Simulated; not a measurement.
# F6SiBa, PBE: a self-consistent calculation at fixed positions

Program: an electronic-structure code (development build), plane waves with its own PAW datasets. The cell is strained, with displaced atoms. It was generated, and needn't be a real material.

## Input

Lengths are in Å, energies in eV and positions fractional. Keys for the starting density, mixing and convergence are left out.

```yaml
crystal:
  lattice:
    - [3.525097, 2.036695, 2.302427]
    - [-3.511006, 2.021658, 2.294112]
    - [-0.005977, -4.057129, 2.297191]
  atoms:
    - { symbol: F, position: [0.256394, 0.921511, 0.267231] }
    - { symbol: F, position: [0.24721, 0.267127, 0.922561] }
    - { symbol: F, position: [0.921478, 0.247761, 0.251958] }
    - { symbol: F, position: [0.751829, 0.090126, 0.74234] }
    - { symbol: F, position: [0.086623, 0.753983, 0.74594] }
    - { symbol: F, position: [0.755745, 0.737055, 0.076981] }
    - { symbol: Si, position: [0.018686, 0.992852, 0.005245] }
    - { symbol: Ba, position: [0.504095, 0.489112, 0.507878] }
kpoints:
  mp_grid: { grid: [4, 4, 4], shift: [0.0, 0.0, 0.0] }
magnetization:
  spin_polarized: false
scf:
  occupations: { method: fermi_dirac }
  lower_state_search: "off"
hamiltonian:
  pseudopotentials: { kind: paw }
  xc: pbe
basis:
  ecutwfc: 420
```

## Result

- Free energy: -11446.5939 eV per cell, -1430.8242 eV per atom (its zero depends on the PAW datasets)
- Energy extrapolated to zero smearing: -11446.5939 eV per cell
- Valence electrons: 56
- k-points at the start of the run: 36
- Spin: not polarised

Electrons near each atom are the smooth valence density's integral over a sphere (radii in Å: F 0.96, Si 1.40, Ba 1.40). The spheres may overlap, only waves up to 11 Å⁻¹ are summed, and the values aren't ionic charges.

| Atom | Electrons |
|---|---|
| F 1 | 6.84 |
| F 2 | 6.83 |
| F 3 | 6.82 |
| F 4 | 6.79 |
| F 5 | 6.85 |
| F 6 | 6.82 |
| Si 7 | 8.40 |
| Ba 8 | 7.35 |

Long-wave Fourier components of the smooth valence density, as the integral over the cell of the density times exp(-iG·r), in electrons:

| h k l | d, Å | Re | Im |
|---|---|---|---|
| 1 0 0 | 4.575 | 7.23 | -0.29 |
| 0 0 1 | 4.562 | 6.07 | 0.28 |
| 0 1 0 | 4.556 | 6.08 | -0.75 |
| 1 0 -1 | 3.522 | 6.23 | 0.32 |
| 1 -1 0 | 3.518 | 5.62 | -0.49 |
| 0 1 -1 | 3.508 | 4.22 | 0.60 |
| 1 0 1 | 3.001 | 4.00 | 0.06 |
| 1 1 0 | 3.000 | 4.37 | -0.18 |
| 0 1 1 | 2.998 | 2.26 | -0.28 |
| 1 -1 -1 | 2.788 | 7.73 | 0.68 |
| 1 1 -1 | 2.784 | 6.36 | -0.71 |
| 1 -1 1 | 2.784 | 7.11 | 0.34 |
| 1 1 1 | 2.298 | -26.2 | 1.11 |
| 2 0 0 | 2.287 | -11.6 | 0.23 |

This state isn't known to be the ground state.
